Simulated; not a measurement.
# Rb2Cu6S4, r2SCAN: a self-consistent calculation at fixed positions

Program: an electronic-structure code (development build), plane waves with its own PAW datasets. The cell is strained, with displaced atoms. It was generated, and needn't be a real material.

## Input

Lengths are in Å, energies in eV and positions fractional. Keys for the starting density, mixing and convergence are left out.

```yaml
crystal:
  lattice:
    - [-0.081775, 3.85799, -0.02888]
    - [7.539516, -2.082679, 0.087555]
    - [3.12724, -0.008922, -7.866731]
  atoms:
    - { symbol: Rb, position: [0.140608, 0.255291, 0.982847] }
    - { symbol: Rb, position: [0.820671, 0.744534, 0.033652] }
    - { symbol: Cu, position: [0.579656, 0.199187, 0.341925] }
    - { symbol: Cu, position: [0.440007, 0.791982, 0.696407] }
    - { symbol: Cu, position: [0.598824, 0.369137, 0.593982] }
    - { symbol: Cu, position: [0.258715, 0.608051, 0.413204] }
    - { symbol: Cu, position: [0.081017, 0.127219, 0.567904] }
    - { symbol: Cu, position: [0.944041, 0.875135, 0.452685] }
    - { symbol: S, position: [0.537864, 0.946828, 0.228982] }
    - { symbol: S, position: [0.530122, 0.081312, 0.74416] }
    - { symbol: S, position: [0.14781, 0.355372, 0.352147] }
    - { symbol: S, position: [0.847578, 0.608825, 0.675226] }
kpoints:
  mp_grid: { grid: [5, 3, 3], shift: [0.0, 0.5, 0.5] }
magnetization:
  spin_polarized: false
scf:
  occupations: { method: fermi_dirac }
  lower_state_search: "off"
hamiltonian:
  pseudopotentials: { kind: paw }
  xc: r2scan
basis:
  ecutwfc: 500
```

## Result

- Free energy: -49971.6717 eV per cell, -4164.3060 eV per atom (its zero depends on the PAW datasets)
- Energy extrapolated to zero smearing: -49971.6710 eV per cell
- Valence electrons: 156
- k-points at the start of the run: 23
- Spin: not polarised

Electrons near each atom are the smooth valence density's integral over a sphere (radii in Å: Rb 1.40, Cu 1.40, S 1.32). The spheres may overlap, only waves up to 11 Å⁻¹ are summed, and the values aren't ionic charges.

| Atom | Electrons |
|---|---|
| Rb 1 | 7.48 |
| Rb 2 | 7.49 |
| Cu 3 | 18.71 |
| Cu 4 | 18.52 |
| Cu 5 | 18.93 |
| Cu 6 | 18.57 |
| Cu 7 | 19.14 |
| Cu 8 | 18.59 |
| S 9 | 5.37 |
| S 10 | 5.59 |
| S 11 | 5.81 |
| S 12 | 5.53 |

Long-wave Fourier components of the smooth valence density, as its integral over the cell times exp(-iG·r), in electrons:

| h k l | d, Å | Re | Im |
|---|---|---|---|
| 0 0 1 | 7.896 | -70.2 | 4.52 |
| 0 1 0 | 6.990 | 11.2 | -3.45 |
| 0 1 1 | 6.531 | -10.3 | 5.78 |
| 0 1 -1 | 4.492 | 4.96 | 4.70 |
| 0 1 2 | 4.135 | -5.91 | -6.46 |
| 0 0 2 | 3.948 | 17.8 | -0.81 |
| 1 -1 0 | 3.759 | 4.70 | -1.31 |
| 0 2 1 | 3.733 | -9.92 | -2.10 |
| 1 0 0 | 3.675 | -10.9 | -4.83 |
| 1 -1 -1 | 3.509 | -2.84 | -0.43 |
| 0 2 0 | 3.495 | -29.7 | -1.87 |
| 1 0 1 | 3.479 | 0.21 | -1.17 |
| 1 -1 1 | 3.290 | -6.83 | 13.6 |
| 0 2 2 | 3.266 | 18.4 | 1.08 |

This state isn't known to be the ground state.
